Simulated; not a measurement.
# B3N6LiSr4, a composed functional: a self-consistent calculation at fixed positions

Program: an electronic-structure code (development build), plane waves with its own PAW datasets. The cell is strained, with displaced atoms. It was generated, and needn't be a real material.

## Input

Lengths are in Å, energies in eV and positions fractional. Keys for the starting density, mixing and convergence are left out.

```yaml
crystal:
  lattice:
    - [-3.825431, 3.603129, 3.775548]
    - [3.695031, -3.545303, 3.587321]
    - [4.053269, 3.773141, -3.717722]
  atoms:
    - { symbol: B, position: [0.000195, 0.515422, 0.475313] }
    - { symbol: B, position: [0.490133, 0.998528, 0.519435] }
    - { symbol: B, position: [0.494847, 0.496995, 0.97848] }
    - { symbol: "N", position: [0.004763, 0.329014, 0.307571] }
    - { symbol: "N", position: [0.314947, 0.002676, 0.323754] }
    - { symbol: "N", position: [0.002947, 0.669793, 0.680244] }
    - { symbol: "N", position: [0.675394, 0.998247, 0.665866] }
    - { symbol: "N", position: [0.313684, 0.339526, 0.001362] }
    - { symbol: "N", position: [0.675507, 0.678362, 0.009459] }
    - { symbol: Li, position: [0.989939, 0.99185, 0.982466] }
    - { symbol: Sr, position: [0.491529, 0.501049, 0.499273] }
    - { symbol: Sr, position: [0.505515, 0.002307, 0.999888] }
    - { symbol: Sr, position: [0.996365, 0.004122, 0.495067] }
    - { symbol: Sr, position: [0.984316, 0.479277, 0.984468] }
kpoints:
  mp_grid: { grid: [4, 4, 3], shift: [0.0, 0.5, 0.5] }
magnetization:
  spin_polarized: false
scf:
  occupations: { method: fermi_dirac }
  lower_state_search: "off"
hamiltonian:
  pseudopotentials: { kind: paw }
  xc: { exchange: { b88: 0.36, rpw86: 0.64 }, correlation: pbe }
basis:
  ecutwfc: 420
```

## Result

- Free energy: -17309.2107 eV per cell, -1236.3722 eV per atom (its zero depends on the PAW datasets)
- Energy extrapolated to zero smearing: -17309.2107 eV per cell
- Valence electrons: 82
- k-points at the start of the run: 24
- Spin: not polarised

Electrons near each atom are the smooth valence density's integral over a sphere (radii in Å: B 1.15, N 1.02, Li 1.40, Sr 1.40). The spheres may overlap, only waves up to 11 Å⁻¹ are summed, and the values aren't ionic charges.

| Atom | Electrons |
|---|---|
| B 1 | 3.99 |
| B 2 | 4.70 |
| B 3 | 4.87 |
| N 4 | 5.06 |
| N 5 | 5.01 |
| N 6 | 4.98 |
| N 7 | 5.25 |
| N 8 | 5.08 |
| N 9 | 5.25 |
| Li 10 | 2.66 |
| Sr 11 | 8.09 |
| Sr 12 | 8.07 |
| Sr 13 | 8.07 |
| Sr 14 | 8.13 |

Long-wave Fourier components of the smooth valence density, as its integral over the cell times exp(-iG·r), in electrons:

| h k l | d, Å | Re | Im |
|---|---|---|---|
| 0 0 1 | 5.503 | 1.51 | 0.35 |
| 1 0 -1 | 5.428 | 1.90 | 1.47 |
| 1 0 0 | 5.251 | 1.68 | 0.17 |
| 0 1 0 | 5.240 | 0.62 | -0.69 |
| 1 -1 0 | 5.179 | 1.27 | 1.71 |
| 0 1 -1 | 5.162 | 0.38 | -0.80 |
| 1 -1 -1 | 3.867 | -5.06 | 1.65 |
| 1 -1 1 | 3.683 | -4.77 | -0.07 |
| 1 1 -1 | 3.679 | -4.46 | -1.30 |
| 1 0 -2 | 3.200 | -12.4 | -1.21 |
| 0 1 1 | 3.141 | -11.1 | -0.80 |
| 1 0 1 | 3.092 | -9.75 | 0.64 |
| 0 1 -2 | 3.091 | -9.60 | 1.16 |
| 2 -1 -1 | 3.087 | -9.51 | -0.19 |

This state isn't known to be the ground state.
